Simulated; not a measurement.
# Al6Zr2, a composed functional: a self-consistent calculation at fixed positions

Program: an electronic-structure code (development build), plane waves with its own PAW datasets. The cell is strained, with displaced atoms. It was generated, and needn't be a real material.

## Input

Lengths are in Å, energies in eV and positions fractional. Keys for the starting density, mixing and convergence are left out.

```yaml
crystal:
  lattice:
    - [-0.003033, 4.186136, 0.1127]
    - [3.9491, -0.003033, -0.042567]
    - [2.065011, 1.848036, -8.474742]
  atoms:
    - { symbol: Al, position: [0.434324, 0.938631, 0.025961] }
    - { symbol: Al, position: [0.035853, 0.552334, 0.96643] }
    - { symbol: Al, position: [0.785843, 0.272643, 0.493514] }
    - { symbol: Al, position: [0.265692, 0.744384, 0.490957] }
    - { symbol: Al, position: [0.495793, 0.381527, 0.254334] }
    - { symbol: Al, position: [0.637688, 0.754872, 0.762266] }
    - { symbol: Zr, position: [0.157014, 0.077307, 0.778901] }
    - { symbol: Zr, position: [0.839367, 0.915359, 0.248707] }
kpoints:
  mp_grid: { grid: [5, 5, 2], shift: [0.5, 0.0, 0.0] }
magnetization:
  spin_polarized: false
scf:
  occupations: { method: fermi_dirac }
  lower_state_search: "off"
hamiltonian:
  pseudopotentials: { kind: paw }
  xc: { exchange: r2scan, correlation: pbesol }
basis:
  ecutwfc: 500
```

## Result

- Free energy: -11657.3192 eV per cell, -1457.1649 eV per atom (its zero depends on the PAW datasets)
- Energy extrapolated to zero smearing: -11657.2778 eV per cell
- Valence electrons: 42
- k-points at the start of the run: 26
- Spin: not polarised

Electrons near each atom are the smooth valence density's integral over a sphere (radii in Å: Al 1.40, Zr 1.40). The spheres may overlap, only waves up to 11 Å⁻¹ are summed, and the values aren't ionic charges.

| Atom | Electrons |
|---|---|
| Al 1 | 2.36 |
| Al 2 | 2.51 |
| Al 3 | 2.16 |
| Al 4 | 2.07 |
| Al 5 | 2.49 |
| Al 6 | 2.43 |
| Zr 7 | 10.48 |
| Zr 8 | 10.35 |

Long-wave Fourier components of the smooth valence density, as its integral over the cell times exp(-iG·r), in electrons:

| h k l | d, Å | Re | Im |
|---|---|---|---|
| 0 0 1 | 8.499 | 2.09 | -0.30 |
| 0 0 2 | 4.249 | -13.5 | 3.58 |
| 1 0 0 | 4.113 | 6.84 | 0.22 |
| 1 0 1 | 4.009 | 13.1 | -0.84 |
| 0 1 1 | 3.864 | 6.99 | 0.94 |
| 0 1 0 | 3.828 | 12.5 | 1.58 |
| 1 0 -1 | 3.457 | -10.4 | -2.31 |
| 1 0 2 | 3.279 | -3.50 | 0.19 |
| 0 1 2 | 3.273 | -9.78 | 1.24 |
| 0 1 -1 | 3.207 | -3.73 | -0.35 |
| 1 -1 0 | 2.872 | 8.68 | -0.10 |
| 1 1 1 | 2.870 | 10.1 | -1.22 |
| 0 0 3 | 2.833 | -3.27 | 0.78 |
| 1 -1 -1 | 2.766 | -3.72 | -0.47 |

This state isn't known to be the ground state.
